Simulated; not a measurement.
# Ce4H4Ge4Co4, PBE: a self-consistent calculation at fixed positions

Program: an electronic-structure code (development build), plane waves with its own PAW datasets. The cell is a slab in vacuum. It was generated, and needn't be a real material.

## Input

Lengths are in Å, energies in eV and positions fractional. Keys for the starting density, mixing and convergence are left out.

```yaml
crystal:
  lattice:
    - [4.074478, 0.0, 0.0]
    - [0.122605, 7.778175, 0.0]
    - [0.0, 0.0, 17.891654]
  atoms:
    - { symbol: Ce, position: [0.234738, 0.663193, 0.166003] }
    - { symbol: Ce, position: [0.181726, 0.649949, 0.392481] }
    - { symbol: Ce, position: [0.78301, 0.337728, 0.062851] }
    - { symbol: Ce, position: [0.755191, 0.313756, 0.276396] }
    - { symbol: H, position: [0.748747, 0.480417, 0.163201] }
    - { symbol: H, position: [0.68396, 0.460538, 0.394547] }
    - { symbol: H, position: [0.218027, 0.506987, 0.055252] }
    - { symbol: H, position: [0.275373, 0.470411, 0.284407] }
    - { symbol: Ge, position: [0.218276, 0.156523, 0.173998] }
    - { symbol: Ge, position: [0.236415, 0.150225, 0.398409] }
    - { symbol: Ge, position: [0.718305, 0.848812, 0.054634] }
    - { symbol: Ge, position: [0.768088, 0.837884, 0.27624] }
    - { symbol: Co, position: [0.21493, 0.009583, 0.059559] }
    - { symbol: Co, position: [0.241558, 0.993818, 0.277145] }
    - { symbol: Co, position: [0.766585, 0.997995, 0.173302] }
    - { symbol: Co, position: [0.731618, 0.974633, 0.393197] }
kpoints:
  mp_grid: { grid: [5, 3, 1], shift: [0.5, 0.0, 0.0] }
magnetization:
  spin_polarized: false
scf:
  occupations: { method: fermi_dirac }
  lower_state_search: "off"
hamiltonian:
  pseudopotentials: { kind: paw }
  xc: pbe
basis:
  ecutwfc: 420
```

## Result

- Free energy: -64052.9901 eV per cell, -4003.3119 eV per atom (its zero depends on the PAW datasets)
- Energy extrapolated to zero smearing: -64052.4084 eV per cell
- Valence electrons: 176
- k-points at the start of the run: 8
- Spin: not polarised

Electrons near each atom are the smooth valence density's integral over a sphere (radii in Å: Ce 1.40, H 0.66, Ge 1.40, Co 1.39). The spheres may overlap, only waves up to 11 Å⁻¹ are summed, and the values aren't ionic charges.

| Atom | Electrons |
|---|---|
| Ce 1 | 9.28 |
| Ce 2 | 9.23 |
| Ce 3 | 9.30 |
| Ce 4 | 9.33 |
| H 5 | 0.69 |
| H 6 | 0.62 |
| H 7 | 0.66 |
| H 8 | 0.65 |
| Ge 9 | 13.44 |
| Ge 10 | 12.84 |
| Ge 11 | 12.93 |
| Ge 12 | 13.36 |
| Co 13 | 16.57 |
| Co 14 | 16.90 |
| Co 15 | 16.99 |
| Co 16 | 16.49 |

Long-wave Fourier components of the smooth valence density, as its integral over the cell times exp(-iG·r), in electrons:

| h k l | d, Å | Re | Im |
|---|---|---|---|
| 0 0 1 | 17.892 | 19.5 | -123 |
| 0 0 2 | 8.946 | -21.1 | -8.55 |
| 0 1 0 | 7.778 | 69.9 | 1.12 |
| 0 1 1 | 7.133 | 7.95 | -48.4 |
| 0 1 -1 | 7.133 | 7.48 | 50.3 |
| 0 0 3 | 5.964 | 13.0 | -32.2 |
| 0 1 2 | 5.870 | -11.4 | -2.52 |
| 0 1 -2 | 5.870 | -7.48 | 3.47 |
| 0 1 3 | 4.733 | 4.34 | -4.14 |
| 0 1 -3 | 4.733 | 7.79 | 18.9 |
| 0 0 4 | 4.473 | -13.6 | -7.89 |
| 1 0 0 | 4.074 | 10.8 | 0.64 |
| 1 0 1 | 3.972 | 2.91 | -5.48 |
| 1 0 -1 | 3.972 | 2.39 | 10.6 |

This state isn't known to be the ground state.
